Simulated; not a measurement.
# Ca4B4Ge4, PBE with spin-orbit coupling: a self-consistent calculation at fixed positions

Program: an electronic-structure code (development build), plane waves with its own PAW datasets. The cell is a known structure type with other elements put in, at an estimated volume. It was generated, and needn't be a real material.

## Input

Lengths are in Å, energies in eV and positions fractional. Keys for the starting density, mixing and convergence are left out.

```yaml
crystal:
  lattice:
    - [3.981823, 0.0, 0.0]
    - [-1.990911, 3.448362, 0.0]
    - [0.0, 0.0, 16.318405]
  atoms:
    - { symbol: Ca, position: [0.0, 0.0, 0.25] }
    - { symbol: Ca, position: [0.0, 0.0, 0.75] }
    - { symbol: B, position: [0.3333, 0.6667, 0.1467] }
    - { symbol: B, position: [0.6666, 0.3333, 0.6467] }
    - { symbol: B, position: [0.3333, 0.6667, 0.3533] }
    - { symbol: B, position: [0.6667, 0.3334, 0.8533] }
    - { symbol: Ge, position: [0.3333, 0.6667, 0.6145] }
    - { symbol: Ge, position: [0.6666, 0.3333, 0.1145] }
    - { symbol: Ge, position: [0.3333, 0.6667, 0.8855] }
    - { symbol: Ge, position: [0.6667, 0.3334, 0.3855] }
    - { symbol: Ca, position: [0.0, 0.0, 0.0] }
    - { symbol: Ca, position: [0.0, 0.0, 0.5] }
kpoints:
  mp_grid: { grid: [5, 5, 2], shift: [0.0, 0.0, 0.5] }
magnetization:
  noncollinear: true
  spin_orbit: true
scf:
  occupations: { method: fermi_dirac, width: 0.1141 }
hamiltonian:
  pseudopotentials: { kind: paw_fr }
  xc: pbe
basis:
  ecutwfc: 420
```

## Result

- Free energy: -25071.8943 eV per cell, -2089.3245 eV per atom (its zero depends on the PAW datasets)
- Energy extrapolated to zero smearing: -25071.7948 eV per cell
- Valence electrons: 108
- k-points at the start of the run: 15
- Spin: spinor wavefunctions, with every site's spin moment under 0.01 μB

Electrons near each atom are the smooth valence density's integral over a sphere (radii in Å: Ca 1.40, B 1.15, Ge 1.40). The spheres may overlap, only waves up to 11 Å⁻¹ are summed, and the values aren't ionic charges.

| Atom | Electrons |
|---|---|
| Ca 1 | 8.53 |
| Ca 2 | 8.53 |
| B 3 | 2.44 |
| B 4 | 2.44 |
| B 5 | 2.44 |
| B 6 | 2.44 |
| Ge 7 | 12.99 |
| Ge 8 | 12.99 |
| Ge 9 | 12.99 |
| Ge 10 | 12.99 |
| Ca 11 | 8.51 |
| Ca 12 | 8.51 |

Long-wave Fourier components of the smooth valence density, as its integral over the cell times exp(-iG·r), in electrons:

| h k l | d, Å | Re | Im |
|---|---|---|---|
| 0 0 2 | 8.159 | 3.97 | 0.00 |
| 0 0 4 | 4.080 | -21.6 | 0.00 |
| 0 1 0 | 3.448 | 0.66 | 0.00 |
| 1 0 0 | 3.448 | 0.66 | 0.00 |
| 1 -1 0 | 3.448 | 0.66 | -0.01 |
| 0 1 1 | 3.374 | -19.0 | 0.00 |
| 0 1 -1 | 3.374 | 19.0 | -0.01 |
| 1 0 1 | 3.374 | 19.0 | 0.00 |
| 1 0 -1 | 3.374 | -19.0 | -0.01 |
| 1 -1 1 | 3.374 | -19.0 | -0.01 |
| 1 -1 -1 | 3.374 | 19.0 | 0.01 |
| 0 1 2 | 3.176 | -1.91 | -0.01 |
| 0 1 -2 | 3.176 | -1.90 | 0.01 |
| 1 0 2 | 3.176 | -1.91 | 0.01 |

This state isn't known to be the ground state.
